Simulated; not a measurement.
# S4GeHgCu2, r2SCAN: a self-consistent calculation at fixed positions

Program: an electronic-structure code (development build), plane waves with its own PAW datasets. The cell is strained, with displaced atoms. It was generated, and needn't be a real material.

## Input

Lengths are in Å, energies in eV and positions fractional. Keys for the starting density, mixing and convergence are left out.

```yaml
crystal:
  lattice:
    - [0.013026, 5.547075, 0.157097]
    - [5.624993, 0.013026, -0.062678]
    - [2.879219, 2.629142, -5.157703]
  atoms:
    - { symbol: S, position: [0.394047, 0.402528, 0.745417] }
    - { symbol: S, position: [0.597679, 0.146592, 0.276388] }
    - { symbol: S, position: [0.859278, 0.86685, 0.735289] }
    - { symbol: S, position: [0.152041, 0.59344, 0.264197] }
    - { symbol: Ge, position: [0.48838, 0.493579, 0.997581] }
    - { symbol: Hg, position: [0.001061, 0.014746, 0.994186] }
    - { symbol: Cu, position: [0.744048, 0.248461, 0.496508] }
    - { symbol: Cu, position: [0.256003, 0.724416, 0.513701] }
kpoints:
  mp_grid: { grid: [4, 4, 4], shift: [0.5, 0.5, 0.0] }
magnetization:
  spin_polarized: false
scf:
  occupations: { method: cold, width: 0.0931 }
  lower_state_search: "off"
hamiltonian:
  pseudopotentials: { kind: paw }
  xc: r2scan
basis:
  ecutwfc: 500
```

## Result

- Free energy: -35019.0397 eV per cell, -4377.3800 eV per atom (its zero depends on the PAW datasets)
- Energy extrapolated to zero smearing: -35019.0397 eV per cell
- Valence electrons: 96
- k-points at the start of the run: 32
- Spin: not polarised

Electrons near each atom are the smooth valence density's integral over a sphere (radii in Å: S 1.32, Ge 1.40, Hg 1.40, Cu 1.40). The spheres may overlap, only waves up to 11 Å⁻¹ are summed, and the values aren't ionic charges.

| Atom | Electrons |
|---|---|
| S 1 | 5.62 |
| S 2 | 5.48 |
| S 3 | 5.39 |
| S 4 | 5.42 |
| Ge 5 | 13.26 |
| Hg 6 | 18.58 |
| Cu 7 | 18.75 |
| Cu 8 | 18.72 |

Long-wave Fourier components of the smooth valence density, as the integral over the cell of the density times exp(-iG·r), in electrons:

| h k l | d, Å | Re | Im |
|---|---|---|---|
| 0 0 1 | 5.197 | -7.29 | 1.92 |
| 1 0 0 | 5.010 | 1.76 | -1.33 |
| 0 1 1 | 4.995 | 3.39 | -1.01 |
| 0 1 0 | 4.900 | 0.44 | -2.52 |
| 1 0 1 | 4.777 | 6.26 | -0.61 |
| 1 1 1 | 3.958 | -6.34 | -1.90 |
| 1 -1 0 | 3.936 | -5.82 | 4.98 |
| 1 -1 -1 | 3.227 | 53.5 | -12.1 |
| 1 1 0 | 3.187 | 52.9 | 13.8 |
| 1 1 2 | 3.112 | 51.1 | -9.05 |
| 1 -1 1 | 3.055 | 51.2 | 8.99 |
| 1 0 -1 | 3.017 | 3.70 | -1.51 |
| 0 1 2 | 2.981 | 5.70 | -0.84 |
| 0 1 -1 | 2.920 | 7.29 | -1.50 |

This state isn't known to be the ground state.
